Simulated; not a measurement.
# Cr2F8Sr2, PBE: a self-consistent calculation at fixed positions

Program: an electronic-structure code (development build), plane waves with its own PAW datasets. The cell is strained, with displaced atoms. It was generated, and needn't be a real material.

## Input

Lengths are in Å, energies in eV and positions fractional. Keys for the starting density, mixing and convergence are left out.

```yaml
crystal:
  lattice:
    - [-0.026442, 5.794911, -0.002533]
    - [5.709907, -0.026442, -0.002154]
    - [2.843805, 2.886673, -5.545828]
  atoms:
    - { symbol: Cr, position: [0.498047, 0.010633, 0.011036] }
    - { symbol: Cr, position: [0.984183, 0.495163, 0.995592] }
    - { symbol: F, position: [0.810212, 0.30847, 0.755228] }
    - { symbol: F, position: [0.27688, 0.435816, 0.757341] }
    - { symbol: F, position: [0.437858, 0.934918, 0.756862] }
    - { symbol: F, position: [0.921574, 0.790242, 0.771896] }
    - { symbol: F, position: [0.689011, 0.561202, 0.230918] }
    - { symbol: F, position: [0.181507, 0.694919, 0.254157] }
    - { symbol: F, position: [0.071669, 0.199332, 0.260099] }
    - { symbol: F, position: [0.549487, 0.069851, 0.249962] }
    - { symbol: Sr, position: [0.254939, 0.234012, 0.503125] }
    - { symbol: Sr, position: [0.760069, 0.765477, 0.508358] }
kpoints:
  mp_grid: { grid: [4, 4, 3], shift: [0.5, 0.5, 0.0] }
magnetization:
  spin_polarized: false
scf:
  occupations: { method: fermi_dirac }
  lower_state_search: "off"
hamiltonian:
  pseudopotentials: { kind: paw }
  xc: pbe
basis:
  ecutwfc: 420
```

## Result

- Free energy: -20319.6626 eV per cell, -1693.3052 eV per atom (its zero depends on the PAW datasets)
- Energy extrapolated to zero smearing: -20319.1921 eV per cell
- Valence electrons: 104
- k-points at the start of the run: 24
- Spin: not polarised

Electrons near each atom are the smooth valence density's integral over a sphere (radii in Å: Cr 1.40, F 0.96, Sr 1.40). The spheres may overlap, only waves up to 11 Å⁻¹ are summed, and the values aren't ionic charges.

| Atom | Electrons |
|---|---|
| Cr 1 | 13.21 |
| Cr 2 | 13.39 |
| F 3 | 6.70 |
| F 4 | 6.71 |
| F 5 | 6.70 |
| F 6 | 6.73 |
| F 7 | 6.70 |
| F 8 | 6.69 |
| F 9 | 6.70 |
| F 10 | 6.73 |
| Sr 11 | 8.06 |
| Sr 12 | 8.02 |

Long-wave Fourier components of the smooth valence density, as its integral over the cell times exp(-iG·r), in electrons:

| h k l | d, Å | Re | Im |
|---|---|---|---|
| 0 0 1 | 5.543 | 11.0 | 0.01 |
| 1 0 1 | 5.137 | -1.72 | 4.49 |
| 1 0 0 | 5.134 | 1.16 | 0.47 |
| 0 1 1 | 5.078 | -2.97 | -1.45 |
| 0 1 0 | 5.075 | 0.34 | -1.28 |
| 1 -1 0 | 4.086 | -17.9 | -2.68 |
| 1 1 1 | 4.048 | -16.7 | -2.81 |
| 1 -1 1 | 3.289 | -31.3 | -2.34 |
| 1 -1 -1 | 3.289 | -27.2 | -1.76 |
| 1 1 2 | 3.271 | -28.3 | 1.22 |
| 1 1 0 | 3.268 | -33.0 | -0.63 |
| 1 0 2 | 3.117 | 1.20 | 5.50 |
| 1 0 -1 | 3.115 | 0.67 | 0.16 |
| 0 1 2 | 3.104 | 1.70 | -0.98 |

This state isn't known to be the ground state.
